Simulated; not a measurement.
# Tl2K2NO, PBE: a self-consistent calculation at fixed positions

Program: an electronic-structure code (development build), plane waves with its own PAW datasets. The cell is a crystal's, with a point defect. It was generated, and needn't be a real material.

## Input

Lengths are in Å, energies in eV and positions fractional. Keys for the starting density, mixing and convergence are left out.

```yaml
crystal:
  lattice:
    - [0.065511, 3.601565, -0.102423]
    - [6.240342, -1.684361, -0.016174]
    - [1.803516, 0.202782, -6.057349]
  atoms:
    - { symbol: Tl, position: [0.387017, 0.754822, 0.867721] }
    - { symbol: Tl, position: [0.584874, 0.314648, 0.127512] }
    - { symbol: K, position: [0.185259, 0.256303, 0.659364] }
    - { symbol: K, position: [0.8881, 0.793042, 0.364036] }
    - { symbol: "N", position: [0.73931, 0.521004, 0.732263] }
    - { symbol: O, position: [0.237151, 0.501926, 0.248836] }
kpoints:
  mp_grid: { grid: [5, 3, 3], shift: [0.0, 0.5, 0.5] }
magnetization:
  spin_polarized: false
scf:
  occupations: { method: fermi_dirac }
  lower_state_search: "off"
hamiltonian:
  pseudopotentials: { kind: paw }
  xc: pbe
basis:
  ecutwfc: 420
```

## Result

- Free energy: -26913.1259 eV per cell, -4485.5210 eV per atom (its zero depends on the PAW datasets)
- Energy extrapolated to zero smearing: -26913.0528 eV per cell
- Valence electrons: 55
- k-points at the start of the run: 23
- Spin: not polarised

Electrons near each atom are the smooth valence density's integral over a sphere (radii in Å: Tl 1.40, K 1.40, N 1.02, O 0.95). The spheres may overlap, only waves up to 11 Å⁻¹ are summed, and the values aren't ionic charges.

| Atom | Electrons |
|---|---|
| Tl 1 | 11.27 |
| Tl 2 | 11.33 |
| K 3 | 7.95 |
| K 4 | 7.92 |
| N 5 | 4.53 |
| O 6 | 5.54 |

Long-wave Fourier components of the smooth valence density, as its integral over the cell times exp(-iG·r), in electrons:

| h k l | d, Å | Re | Im |
|---|---|---|---|
| 0 0 1 | 6.030 | 5.41 | -0.11 |
| 0 1 0 | 5.992 | -12.6 | 1.27 |
| 0 1 1 | 5.060 | -6.73 | 2.15 |
| 0 1 -1 | 3.736 | 0.49 | -2.61 |
| 1 0 0 | 3.462 | -6.16 | -3.76 |
| 1 -1 0 | 3.426 | 3.60 | -1.62 |
| 1 0 1 | 3.201 | -7.32 | -2.15 |
| 0 1 2 | 3.083 | -15.3 | 5.93 |
| 0 2 1 | 3.067 | 2.79 | -1.82 |
| 1 -1 -1 | 3.019 | -4.34 | 0.75 |
| 0 0 2 | 3.015 | -11.8 | -0.41 |
| 0 2 0 | 2.996 | -13.2 | 7.40 |
| 1 -1 1 | 2.940 | -13.6 | -1.23 |
| 1 0 -1 | 2.837 | -14.7 | 0.76 |

This state isn't known to be the ground state.
